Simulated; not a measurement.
# Re2Ga2Si2, a composed functional: a self-consistent calculation at fixed positions

Program: an electronic-structure code (development build), plane waves with its own PAW datasets. The cell is strained, with displaced atoms. It was generated, and needn't be a real material.

## Input

Lengths are in Å, energies in eV and positions fractional. Keys for the starting density, mixing and convergence are left out.

```yaml
crystal:
  lattice:
    - [3.262012, 0.095018, 0.003244]
    - [0.095018, 3.170727, 0.086302]
    - [0.008178, 0.217605, 7.863743]
  atoms:
    - { symbol: Re, position: [0.705346, 0.789842, 0.725435] }
    - { symbol: Re, position: [0.264766, 0.267495, 0.280117] }
    - { symbol: Ga, position: [0.276875, 0.237628, 0.898536] }
    - { symbol: Ga, position: [0.732923, 0.729985, 0.091919] }
    - { symbol: Si, position: [0.750009, 0.710465, 0.419497] }
    - { symbol: Si, position: [0.216384, 0.248038, 0.57105] }
kpoints:
  mp_grid: { grid: [6, 6, 3], shift: [0.5, 0.5, 0.5] }
magnetization:
  spin_polarized: false
scf:
  occupations: { method: fermi_dirac }
  lower_state_search: "off"
hamiltonian:
  pseudopotentials: { kind: paw }
  xc: { exchange: b88, correlation: vwn5 }
basis:
  ecutwfc: 420
```

## Result

- Free energy: -30947.0132 eV per cell, -5157.8355 eV per atom (its zero depends on the PAW datasets)
- Energy extrapolated to zero smearing: -30947.0087 eV per cell
- Valence electrons: 64
- k-points at the start of the run: 54
- Spin: not polarised

Electrons near each atom are the smooth valence density's integral over a sphere (radii in Å: Re 1.40, Ga 1.40, Si 1.40). The spheres may overlap, only waves up to 11 Å⁻¹ are summed, and the values aren't ionic charges.

| Atom | Electrons |
|---|---|
| Re 1 | 14.06 |
| Re 2 | 14.13 |
| Ga 3 | 12.51 |
| Ga 4 | 12.41 |
| Si 5 | 4.26 |
| Si 6 | 4.31 |

Long-wave Fourier components of the smooth valence density, as its integral over the cell times exp(-iG·r), in electrons:

| h k l | d, Å | Re | Im |
|---|---|---|---|
| 0 0 1 | 7.855 | 9.38 | 0.51 |
| 0 0 2 | 3.928 | -10.2 | 1.28 |
| 1 0 0 | 3.258 | -5.74 | -0.22 |
| 0 1 0 | 3.163 | 0.47 | -0.32 |
| 1 0 -1 | 3.010 | 3.05 | 2.55 |
| 1 0 1 | 3.009 | -6.57 | -1.11 |
| 0 1 1 | 2.991 | -5.05 | 4.87 |
| 0 1 -1 | 2.880 | 4.05 | -3.40 |
| 0 0 3 | 2.618 | 2.64 | -0.78 |
| 0 1 2 | 2.532 | 17.7 | 1.44 |
| 1 0 -2 | 2.508 | -17.0 | 1.23 |
| 1 0 2 | 2.507 | 20.4 | 0.66 |
| 0 1 -2 | 2.400 | -19.4 | 0.18 |
| 1 1 0 | 2.339 | -28.2 | -0.27 |

This state isn't known to be the ground state.
